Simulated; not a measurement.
# Li3CeRb2, r2SCAN +U: a self-consistent calculation at fixed positions

Program: an electronic-structure code (development build), plane waves with its own PAW datasets. The cell is a slab in vacuum. It was generated, and needn't be a real material.

## Input

Lengths are in Å, energies in eV and positions fractional. Keys for the starting density, mixing and convergence are left out.

```yaml
crystal:
  lattice:
    - [9.280529, 0.0, 0.0]
    - [-1.220766, 4.699891, 0.0]
    - [0.0, 0.0, 11.001249]
  atoms:
    - { symbol: Li, position: [0.414924, 0.040493, 0.299703] }
    - { symbol: Li, position: [0.260118, 0.462829, 0.086753] }
    - { symbol: Li, position: [0.488374, 0.131707, 0.021546] }
    - { symbol: Ce, position: [0.860677, 0.228874, 0.218551] }
    - { symbol: Rb, position: [0.103709, 0.862948, 0.161967] }
    - { symbol: Rb, position: [0.587665, 0.602801, 0.246548] }
kpoints:
  mp_grid: { grid: [2, 4, 1], shift: [0.5, 0.5, 0.0] }
magnetization:
  spin_polarized: true
scf:
  occupations: { method: gaussian, width: 0.0489 }
hamiltonian:
  pseudopotentials: { kind: paw }
  xc: r2scan
  hubbard:
    projectors: all-electron-ortho-atomic
    sites: [{ species: Ce, l: f, u_eff: 3.37 }]
basis:
  ecutwfc: 500
```

## Result

- Free energy: -13754.2878 eV per cell, -2292.3813 eV per atom (its zero depends on the PAW datasets)
- Energy extrapolated to zero smearing: -13754.2877 eV per cell
- Valence electrons: 39
- k-points at the start of the run: 4
- Spin: collinear
- Total spin moment of the cell: about 4.0 μB

Electrons near each atom are the smooth valence density's integral over a sphere (radii in Å: Li 1.40, Ce 1.40, Rb 1.40). The spheres may overlap, only waves up to 11 Å⁻¹ are summed, and the values aren't ionic charges. The spin moments are the program's own, from other spheres that don't overlap.

| Atom | Electrons | Spin moment, μB |
|---|---|---|
| Li 1 | 2.39 | -0.06 |
| Li 2 | 2.44 | 0.02 |
| Li 3 | 2.35 | 0.04 |
| Ce 4 | 9.39 | 2.00 |
| Rb 5 | 7.53 | 0.05 |
| Rb 6 | 7.52 | 0.05 |

Eigenvalues of the Hubbard occupation matrices (spin up; spin down):

- Ce 4 4f: 0.00 0.00 0.00 0.01 0.01 0.02 1.00; 0.00 0.00 0.00 0.00 0.00 0.00 0.00

Long-wave Fourier components of the smooth valence density, as its integral over the cell times exp(-iG·r), in electrons:

| h k l | d, Å | Re | Im |
|---|---|---|---|
| 0 0 1 | 11.001 | 11.1 | -30.8 |
| 1 0 0 | 8.982 | 1.07 | 3.08 |
| 1 0 1 | 6.958 | 6.88 | -5.02 |
| 1 0 -1 | 6.958 | -2.67 | -0.66 |
| 0 0 2 | 5.501 | -16.5 | -11.3 |
| 0 1 0 | 4.700 | 1.52 | -2.02 |
| 1 0 2 | 4.691 | -4.45 | -13.6 |
| 1 0 -2 | 4.691 | 0.17 | -1.04 |
| 1 -1 0 | 4.675 | -0.91 | -0.98 |
| 2 0 0 | 4.491 | 3.87 | -1.24 |
| 0 1 1 | 4.322 | 0.31 | -1.41 |
| 0 1 -1 | 4.322 | 2.02 | -0.24 |
| 1 -1 1 | 4.303 | -0.79 | -1.50 |
| 1 -1 -1 | 4.303 | -1.18 | -1.44 |

This state isn't known to be the ground state. An open f shell has many self-consistent states, and a run often ends in a higher one.
